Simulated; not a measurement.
# K4, a composed functional: a self-consistent calculation at fixed positions

Program: an electronic-structure code (development build), plane waves with its own PAW datasets. The cell is a known structure type with other elements put in, then strained and with its atoms displaced. It was generated, and needn't be a real material.

## Input

Lengths are in Å, energies in eV and positions fractional. Keys for the starting density, mixing and convergence are left out.

```yaml
crystal:
  lattice:
    - [-2.700626, 2.700616, 5.40122]
    - [2.700582, -2.700574, 5.401177]
    - [2.700595, 2.700586, 0.0]
  atoms:
    - { symbol: K, position: [0.048198, 0.005753, 0.964045] }
    - { symbol: K, position: [0.042044, 0.465559, 0.58579] }
    - { symbol: K, position: [0.549543, 0.990474, 0.536189] }
    - { symbol: K, position: [0.558192, 0.521606, 0.047689] }
kpoints:
  mp_grid: { grid: [3, 3, 5], shift: [0.0, 0.0, 0.0] }
magnetization:
  spin_polarized: false
scf:
  occupations: { method: gaussian, width: 0.0422 }
  lower_state_search: "off"
hamiltonian:
  pseudopotentials: { kind: paw }
  xc: { exchange: pbe, correlation: pbe }
basis:
  ecutwfc: 420
```

## Result

- Free energy: -6149.1146 eV per cell, -1537.2786 eV per atom (its zero depends on the PAW datasets)
- Energy extrapolated to zero smearing: -6149.1117 eV per cell
- Valence electrons: 36
- k-points at the start of the run: 23
- Spin: not polarised

Electrons near each atom are the smooth valence density's integral over a sphere (radii in Å: K 1.40). The spheres may overlap, only waves up to 11 Å⁻¹ are summed, and the values aren't ionic charges.

| Atom | Electrons |
|---|---|
| K 1 | 7.87 |
| K 2 | 7.87 |
| K 3 | 7.87 |
| K 4 | 7.87 |

Long-wave Fourier components of the smooth valence density, as its integral over the cell times exp(-iG·r), in electrons:

| h k l | d, Å | Re | Im |
|---|---|---|---|
| 1 0 0 | 6.237 | 0.25 | 0.78 |
| 0 1 0 | 6.237 | 0.23 | -0.42 |
| 1 1 0 | 5.401 | -1.03 | -3.62 |
| 1 -1 0 | 3.819 | 0.71 | 1.96 |
| 0 0 1 | 3.819 | 0.57 | 3.94 |
| 2 1 0 | 3.257 | 0.25 | -0.33 |
| 1 0 -1 | 3.257 | -0.53 | -4.24 |
| 1 0 1 | 3.257 | 2.00 | 3.99 |
| 0 1 1 | 3.257 | 0.20 | 2.46 |
| 1 2 0 | 3.257 | 0.69 | 3.13 |
| 0 1 -1 | 3.257 | -1.35 | -0.10 |
| 2 0 0 | 3.118 | 16.7 | -12.0 |
| 1 1 -1 | 3.118 | 19.1 | -1.49 |
| 1 1 1 | 3.118 | 17.6 | -9.53 |

This state isn't known to be the ground state.
